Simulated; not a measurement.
# As2Fe2I2, LDA with spin-orbit coupling: a self-consistent calculation at fixed positions

Program: an electronic-structure code (development build), plane waves with its own PAW datasets. The cell is a known structure type with other elements put in, then strained and with its atoms displaced. It was generated, and needn't be a real material.

## Input

Lengths are in Å, energies in eV and positions fractional. Keys for the starting density, mixing and convergence are left out.

```yaml
crystal:
  lattice:
    - [4.361087, 0.060818, 0.020332]
    - [0.060818, 4.574739, 0.062032]
    - [0.037263, 0.113687, 8.109029]
  atoms:
    - { symbol: As, position: [0.012596, 0.49922, 0.195204] }
    - { symbol: As, position: [0.486357, 0.004557, 0.81719] }
    - { symbol: Fe, position: [0.021329, 0.020374, 0.998428], spin: 4, spin_axis: [0.00459, 0.01402, 0.99989] }
    - { symbol: Fe, position: [0.489359, 0.49075, 0.992186], spin: -4, spin_axis: [0.00459, 0.01402, 0.99989] }
    - { symbol: I, position: [0.014847, 0.481381, 0.620707] }
    - { symbol: I, position: [0.53453, 0.010584, 0.357934] }
kpoints:
  mp_grid: { grid: [4, 4, 3], shift: [0.0, 0.5, 0.5] }
magnetization:
  noncollinear: true
  spin_orbit: true
scf:
  occupations: { method: fermi_dirac, width: 0.0109 }
hamiltonian:
  pseudopotentials: { kind: paw_fr }
  xc: lda
basis:
  ecutwfc: 420
```

## Result

- Free energy: -33101.4038 eV per cell, -5516.9006 eV per atom (its zero depends on the PAW datasets)
- Energy extrapolated to zero smearing: -33101.4027 eV per cell
- Valence electrons: 96
- k-points at the start of the run: 48
- Spin: spinor wavefunctions
- Total spin moment of the cell: about (0.0, 0.0, 0.0) μB

Electrons near each atom are the smooth valence density's integral over a sphere (radii in Å: As 1.40, Fe 1.40, I 1.40). The spheres may overlap, only waves up to 11 Å⁻¹ are summed, and the values aren't ionic charges. The spin moments are the program's own, under a smooth weight round each atom that overlaps its neighbours', so an atom can show some of a neighbour's spin and they needn't add up to the total.

| Atom | Electrons | Spin moment (x, y, z), μB |
|---|---|---|
| As 1 | 13.72 | 0.00, 0.00, 0.01 |
| As 2 | 13.82 | 0.00, 0.00, 0.01 |
| Fe 3 | 15.08 | -0.07, 0.05, 2.75 |
| Fe 4 | 15.05 | 0.09, -0.06, -2.77 |
| I 5 | 14.95 | 0.00, 0.00, 0.00 |
| I 6 | 14.94 | 0.00, 0.00, 0.00 |

Long-wave Fourier components of the smooth valence density, as its integral over the cell times exp(-iG·r), in electrons:

| h k l | d, Å | Re | Im |
|---|---|---|---|
| 0 0 1 | 8.107 | 19.5 | -0.91 |
| 0 1 0 | 4.572 | -0.02 | -5.35 |
| 1 0 0 | 4.360 | 0.15 | -3.12 |
| 0 0 2 | 4.053 | 7.19 | 2.55 |
| 0 1 1 | 4.030 | 2.63 | 2.06 |
| 0 1 -1 | 3.937 | 1.30 | -4.09 |
| 1 0 1 | 3.854 | 0.66 | -8.31 |
| 1 0 -1 | 3.826 | -5.12 | 0.08 |
| 1 1 0 | 3.199 | -18.7 | 1.32 |
| 1 -1 0 | 3.114 | -17.8 | 3.45 |
| 0 1 2 | 3.075 | -1.93 | 31.6 |
| 1 1 1 | 3.002 | 31.5 | -1.57 |
| 0 1 -2 | 2.993 | -1.39 | -34.6 |
| 1 0 2 | 2.982 | -1.25 | -35.8 |

This state isn't known to be the ground state.
